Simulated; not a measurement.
# Pa2, a composed functional: a self-consistent calculation at fixed positions

Program: an electronic-structure code (development build), plane waves with its own PAW datasets. The cell is strained, with displaced atoms. It was generated, and needn't be a real material.

## Input

Lengths are in Å, energies in eV and positions fractional. Keys for the starting density, mixing and convergence are left out.

```yaml
crystal:
  lattice:
    - [-4.028837, 0.052523, 3.184599]
    - [2.039213, -1.95733, 1.590519]
    - [1.992063, 1.915552, 1.597044]
  atoms:
    - { symbol: Pa, position: [0.005213, 0.974086, 0.013265] }
    - { symbol: Pa, position: [0.499938, 0.49975, 0.475181] }
kpoints:
  mp_grid: { grid: [4, 6, 6], shift: [0.5, 0.0, 0.5] }
magnetization:
  spin_polarized: false
scf:
  occupations: { method: fermi_dirac }
  lower_state_search: "off"
hamiltonian:
  pseudopotentials: { kind: paw }
  xc: { exchange: { rpbe: 0.3, pbe: 0.7 }, correlation: pbesol }
basis:
  ecutwfc: 420
```

## Result

- Free energy: -27342.9008 eV per cell, -13671.4504 eV per atom (its zero depends on the PAW datasets)
- Energy extrapolated to zero smearing: -27342.8209 eV per cell
- Valence electrons: 26
- k-points at the start of the run: 72
- Spin: not polarised

Electrons near each atom are the smooth valence density's integral over a sphere (radii in Å: Pa 1.40). The spheres may overlap, only waves up to 11 Å⁻¹ are summed, and the values aren't ionic charges.

| Atom | Electrons |
|---|---|
| Pa 1 | 10.05 |
| Pa 2 | 10.05 |

Long-wave Fourier components of the smooth valence density, as its integral over the cell times exp(-iG·r), in electrons:

| h k l | d, Å | Re | Im |
|---|---|---|---|
| 1 0 0 | 4.996 | 0.00 | -0.29 |
| 0 1 0 | 3.080 | -0.07 | 0.79 |
| 0 0 1 | 3.044 | 0.04 | -1.16 |
| 1 -1 0 | 2.826 | 8.26 | -0.81 |
| 1 0 -1 | 2.759 | 7.88 | -0.41 |
| 0 1 1 | 2.500 | 6.19 | 0.74 |
| 2 0 0 | 2.498 | 6.21 | -0.20 |
| 1 -1 -1 | 2.476 | 0.02 | 0.14 |
| 1 0 1 | 2.464 | 5.97 | 0.12 |
| 1 1 0 | 2.456 | 5.92 | 0.39 |
| 2 -1 0 | 2.107 | -0.05 | -0.43 |
| 2 0 -1 | 2.063 | 0.02 | 0.30 |
| 1 1 1 | 2.054 | 0.02 | -0.19 |
| 2 -1 -1 | 2.015 | 3.23 | -0.49 |

This state isn't known to be the ground state.
